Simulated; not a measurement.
# In8Ni2La2, PBEsol: a self-consistent calculation at fixed positions

Program: an electronic-structure code (development build), plane waves with its own PAW datasets. The cell is a slab in vacuum. It was generated, and needn't be a real material.

## Input

Lengths are in Å, energies in eV and positions fractional. Keys for the starting density, mixing and convergence are left out.

```yaml
crystal:
  lattice:
    - [4.506189, 0.0, 0.0]
    - [0.135947, -7.429765, 0.0]
    - [0.0, 0.0, 20.177539]
  atoms:
    - { symbol: In, position: [0.459126, 0.96422, 0.039152] }
    - { symbol: In, position: [0.556549, 0.485607, 0.038621] }
    - { symbol: Ni, position: [0.040602, 0.782392, 0.234516] }
    - { symbol: Ni, position: [0.551977, 0.267352, 0.269539] }
    - { symbol: In, position: [0.522834, 0.939517, 0.17916] }
    - { symbol: In, position: [0.054388, 0.437258, 0.304459] }
    - { symbol: In, position: [0.029812, 0.033414, 0.284578] }
    - { symbol: In, position: [0.485706, 0.565979, 0.198128] }
    - { symbol: La, position: [0.466207, 0.749361, 0.364859] }
    - { symbol: La, position: [0.006005, 0.266019, 0.121424] }
    - { symbol: In, position: [0.984155, 0.744025, 0.102868] }
    - { symbol: In, position: [0.556794, 0.232371, 0.381747] }
kpoints:
  mp_grid: { grid: [4, 3, 1], shift: [0.0, 0.5, 0.0] }
magnetization:
  spin_polarized: false
scf:
  occupations: { method: fermi_dirac }
  lower_state_search: "off"
hamiltonian:
  pseudopotentials: { kind: paw }
  xc: pbesol
basis:
  ecutwfc: 420
```

## Result

- Free energy: -68134.3500 eV per cell, -5677.8625 eV per atom (its zero depends on the PAW datasets)
- Energy extrapolated to zero smearing: -68134.2030 eV per cell
- Valence electrons: 162
- k-points at the start of the run: 7
- Spin: not polarised

Electrons near each atom are the smooth valence density's integral over a sphere (radii in Å: In 1.40, Ni 1.38, La 1.40). The spheres may overlap, only waves up to 11 Å⁻¹ are summed, and the values aren't ionic charges.

| Atom | Electrons |
|---|---|
| In 1 | 11.41 |
| In 2 | 11.39 |
| Ni 3 | 17.88 |
| Ni 4 | 17.68 |
| In 5 | 11.58 |
| In 6 | 11.53 |
| In 7 | 11.78 |
| In 8 | 11.56 |
| La 9 | 8.13 |
| La 10 | 8.16 |
| In 11 | 11.49 |
| In 12 | 11.51 |

Long-wave Fourier components of the smooth valence density, as its integral over the cell times exp(-iG·r), in electrons:

| h k l | d, Å | Re | Im |
|---|---|---|---|
| 0 0 1 | 20.177 | 28.5 | -122 |
| 0 0 2 | 10.089 | -47.2 | -14.3 |
| 0 1 0 | 7.430 | 2.09 | 3.30 |
| 0 1 1 | 6.972 | 2.42 | 14.1 |
| 0 1 -1 | 6.972 | -0.82 | 18.4 |
| 0 0 3 | 6.726 | 18.8 | 9.89 |
| 0 1 2 | 5.982 | 20.9 | -1.30 |
| 0 1 -2 | 5.982 | -25.1 | 3.45 |
| 0 0 4 | 5.044 | 16.8 | -23.2 |
| 0 1 3 | 4.986 | -2.80 | -18.7 |
| 0 1 -3 | 4.986 | -5.32 | -22.0 |
| 1 0 0 | 4.505 | -18.3 | 0.18 |
| 1 0 1 | 4.397 | -5.48 | 5.31 |
| 1 0 -1 | 4.397 | -2.51 | -3.98 |

This state isn't known to be the ground state.
